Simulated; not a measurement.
# Bi2N2I2, r2SCAN0: a self-consistent calculation at fixed positions

Program: an electronic-structure code (development build), plane waves with its own PAW datasets. The cell is a known structure type with other elements put in, at an estimated volume. It was generated, and needn't be a real material.

## Input

Lengths are in Å, energies in eV and positions fractional. Keys for the starting density, mixing and convergence are left out.

```yaml
crystal:
  lattice:
    - [4.02536, 0.0, 0.0]
    - [0.0, 4.02536, 0.0]
    - [0.0, 0.0, 9.221459]
  atoms:
    - { symbol: Bi, position: [0.0, 0.5, 0.132] }
    - { symbol: Bi, position: [0.5, 0.0, 0.868] }
    - { symbol: "N", position: [0.0, 0.0, 0.0] }
    - { symbol: "N", position: [0.5, 0.5, 0.0] }
    - { symbol: I, position: [0.0, 0.5, 0.668] }
    - { symbol: I, position: [0.5, 0.0, 0.332] }
kpoints:
  mp_grid: { grid: [3, 3, 1], shift: [0, 0, 0] }
magnetization:
  spin_polarized: false
scf:
  occupations: { method: gaussian, width: 0.188 }
hamiltonian:
  pseudopotentials: { kind: paw }
  xc: r2scan0
basis:
  ecutwfc: 500
```

## Result

The hybrid ran on the mesh above. Its free energy and density were then corrected to a 5×5×2 mesh, by adding the change that an r2SCAN run showed between the two meshes.

- Free energy: -40638.4706 eV per cell, -6773.0784 eV per atom (its zero depends on the PAW datasets)
- Valence electrons: 74
- k-points at the start of the run: 3
- Spin: not polarised

Electrons near each atom are the smooth valence density's integral over a sphere (radii in Å: Bi 1.40, N 1.02, I 1.40). The spheres may overlap, only waves up to 11 Å⁻¹ are summed, and the values aren't ionic charges.

| Atom | Electrons |
|---|---|
| Bi 1 | 12.64 |
| Bi 2 | 12.64 |
| N 3 | 4.73 |
| N 4 | 4.73 |
| I 5 | 15.06 |
| I 6 | 15.06 |

Long-wave Fourier components of the smooth valence density, as its integral over the cell times exp(-iG·r), in electrons:

| h k l | d, Å | Re | Im |
|---|---|---|---|
| 0 0 1 | 9.222 | 12.5 | 0.00 |
| 0 0 2 | 4.611 | -6.96 | 0.00 |
| 0 1 1 | 3.689 | 0.00 | -6.68 |
| 0 1 -1 | 3.689 | 0.00 | 6.68 |
| 1 0 1 | 3.689 | 0.00 | 6.68 |
| 1 0 -1 | 3.689 | 0.00 | -6.68 |
| 0 0 3 | 3.074 | 14.8 | 0.00 |
| 0 1 2 | 3.032 | 0.00 | 33.2 |
| 0 1 -2 | 3.032 | 0.00 | -33.2 |
| 1 0 2 | 3.032 | 0.00 | -33.2 |
| 1 0 -2 | 3.032 | 0.00 | 33.2 |
| 1 1 0 | 2.846 | -27.5 | 0.00 |
| 1 -1 0 | 2.846 | -27.5 | 0.00 |
| 1 1 1 | 2.720 | 5.92 | 0.00 |

This state isn't known to be the ground state.
